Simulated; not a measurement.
# SbMgCu, PBEsol +U: a self-consistent calculation at fixed positions

Program: an electronic-structure code (development build), plane waves with its own PAW datasets. The cell is strained, with displaced atoms. It was generated, and needn't be a real material.

## Input

Lengths are in Å, energies in eV and positions fractional. Keys for the starting density, mixing and convergence are left out.

```yaml
crystal:
  lattice:
    - [0.004106, 3.076338, 3.062619]
    - [3.110851, 0.003984, 3.06274]
    - [3.131708, 3.097317, -0.016873]
  atoms:
    - { symbol: Sb, position: [0.040611, 0.941094, 0.008895] }
    - { symbol: Mg, position: [0.467691, 0.486225, 0.524936] }
    - { symbol: Cu, position: [0.254366, 0.231981, 0.244395] }
kpoints:
  mp_grid: { grid: [5, 5, 5], shift: [0.5, 0.5, 0.0] }
magnetization:
  spin_polarized: false
scf:
  occupations: { method: gaussian, width: 0.0403 }
  lower_state_search: "off"
hamiltonian:
  pseudopotentials: { kind: paw }
  xc: pbesol
  hubbard:
    projectors: all-electron-ortho-atomic
    sites: [{ species: Cu, l: d, u_eff: 6.82 }]
basis:
  ecutwfc: 420
```

## Result

- Free energy: -14909.1447 eV per cell, -4969.7149 eV per atom (its zero depends on the PAW datasets)
- Energy extrapolated to zero smearing: -14909.1445 eV per cell
- Valence electrons: 44
- k-points at the start of the run: 63
- Spin: not polarised

Electrons near each atom are the smooth valence density's integral over a sphere (radii in Å: Sb 1.40, Mg 1.40, Cu 1.40). The spheres may overlap, only waves up to 11 Å⁻¹ are summed, and the values aren't ionic charges.

| Atom | Electrons |
|---|---|
| Sb 1 | 13.24 |
| Mg 2 | 8.95 |
| Cu 3 | 18.79 |

Eigenvalues of the Hubbard occupation matrices (for one spin):

- Cu 3 3d: 0.98 0.98 0.99 0.99 0.99

Long-wave Fourier components of the smooth valence density, as the integral over the cell of the density times exp(-iG·r), in electrons:

| h k l | d, Å | Re | Im |
|---|---|---|---|
| 0 0 1 | 3.592 | 3.24 | -15.1 |
| 1 1 1 | 3.566 | 0.72 | 15.1 |
| 0 1 0 | 3.560 | 3.68 | -12.5 |
| 1 0 0 | 3.560 | 1.94 | -19.8 |
| 0 1 1 | 3.119 | 1.18 | 0.11 |
| 1 0 1 | 3.085 | 0.99 | -2.55 |
| 1 1 0 | 3.071 | 1.10 | 1.82 |
| 1 1 2 | 2.202 | 24.6 | 1.78 |
| 1 0 -1 | 2.194 | 24.2 | 0.10 |
| 1 -1 0 | 2.184 | 23.3 | -4.73 |
| 1 2 1 | 2.183 | 23.5 | 6.79 |
| 0 1 -1 | 2.182 | 23.8 | 5.04 |
| 2 1 1 | 2.170 | 24.0 | 1.89 |
| 0 1 2 | 1.884 | -2.15 | 13.2 |

This state isn't known to be the ground state.
